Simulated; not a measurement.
# N2Mn2F10, revPBE: a self-consistent calculation at fixed positions

Program: an electronic-structure code (development build), plane waves with its own PAW datasets. The cell is a slab in vacuum. It was generated, and needn't be a real material.

## Input

Lengths are in Å, energies in eV and positions fractional. Keys for the starting density, mixing and convergence are left out.

```yaml
crystal:
  lattice:
    - [5.229477, 0.0, 0.0]
    - [1.66018, 4.955687, 0.0]
    - [0.0, 0.0, 22.34555252]
  atoms:
    - { symbol: "N", position: [0.211578, 0.264459, 0.549359] }
    - { symbol: "N", position: [0.055584, 0.050834, 0.40968496] }
    - { symbol: Mn, position: [0.621528, 0.672371, 0.47300891] }
    - { symbol: Mn, position: [0.786509, 0.839192, 0.61961111] }
    - { symbol: F, position: [0.031507, 0.255288, 0.47203227] }
    - { symbol: F, position: [0.425881, 0.212773, 0.61791568] }
    - { symbol: F, position: [0.995628, 0.589496, 0.55191906] }
    - { symbol: F, position: [0.718074, 0.308194, 0.39139469] }
    - { symbol: F, position: [0.476148, 0.94541, 0.54245607] }
    - { symbol: F, position: [0.406862, 0.817328, 0.4135269] }
    - { symbol: F, position: [0.527787, 0.386667, 0.52395225] }
    - { symbol: F, position: [0.881843, 0.81874, 0.43319382] }
    - { symbol: F, position: [0.990806, 0.031305, 0.57321187] }
    - { symbol: F, position: [0.232324, 0.31327, 0.38038889] }
kpoints:
  mp_grid: { grid: [4, 4, 1], shift: [0.0, 0.0, 0.0] }
magnetization:
  spin_polarized: false
scf:
  occupations: { method: gaussian, width: 0.0398 }
  lower_state_search: "off"
hamiltonian:
  pseudopotentials: { kind: paw }
  xc: revpbe
efield:
  axis: 3
  dipole_correction: true
basis:
  ecutwfc: 420
```

## Result

- Free energy: -16645.3916 eV per cell, -1188.9565 eV per atom (its zero depends on the PAW datasets)
- Energy extrapolated to zero smearing: -16645.3747 eV per cell
- Valence electrons: 110
- k-points at the start of the run: 10
- Spin: not polarised

Electrons near each atom are the smooth valence density's integral over a sphere (radii in Å: N 1.02, Mn 1.40, F 0.96). The spheres may overlap, only waves up to 11 Å⁻¹ are summed, and the values aren't ionic charges.

| Atom | Electrons |
|---|---|
| N 1 | 4.13 |
| N 2 | 4.06 |
| Mn 3 | 14.60 |
| Mn 4 | 13.96 |
| F 5 | 6.54 |
| F 6 | 6.59 |
| F 7 | 6.62 |
| F 8 | 6.47 |
| F 9 | 6.63 |
| F 10 | 6.65 |
| F 11 | 6.57 |
| F 12 | 6.60 |
| F 13 | 6.60 |
| F 14 | 6.45 |

Long-wave Fourier components of the smooth valence density, as its integral over the cell times exp(-iG·r), in electrons:

| h k l | d, Å | Re | Im |
|---|---|---|---|
| 0 0 1 | 22.346 | -95.6 | 2.44 |
| 0 0 2 | 11.173 | 59.4 | -2.89 |
| 0 0 3 | 7.449 | -17.2 | 1.00 |
| 0 0 4 | 5.586 | -14.0 | 1.66 |
| 1 0 0 | 4.959 | -2.08 | 12.9 |
| 0 1 0 | 4.956 | 8.15 | 3.45 |
| 1 0 1 | 4.841 | -3.04 | -10.8 |
| 1 0 -1 | 4.841 | 7.40 | -11.3 |
| 0 1 1 | 4.838 | -10.0 | 3.03 |
| 0 1 -1 | 4.838 | -0.94 | -11.3 |
| 1 0 2 | 4.532 | 3.39 | 5.66 |
| 1 0 -2 | 4.532 | -8.68 | 7.26 |
| 0 1 2 | 4.530 | 3.39 | -4.72 |
| 0 1 -2 | 4.530 | -6.05 | 15.8 |

This state isn't known to be the ground state.
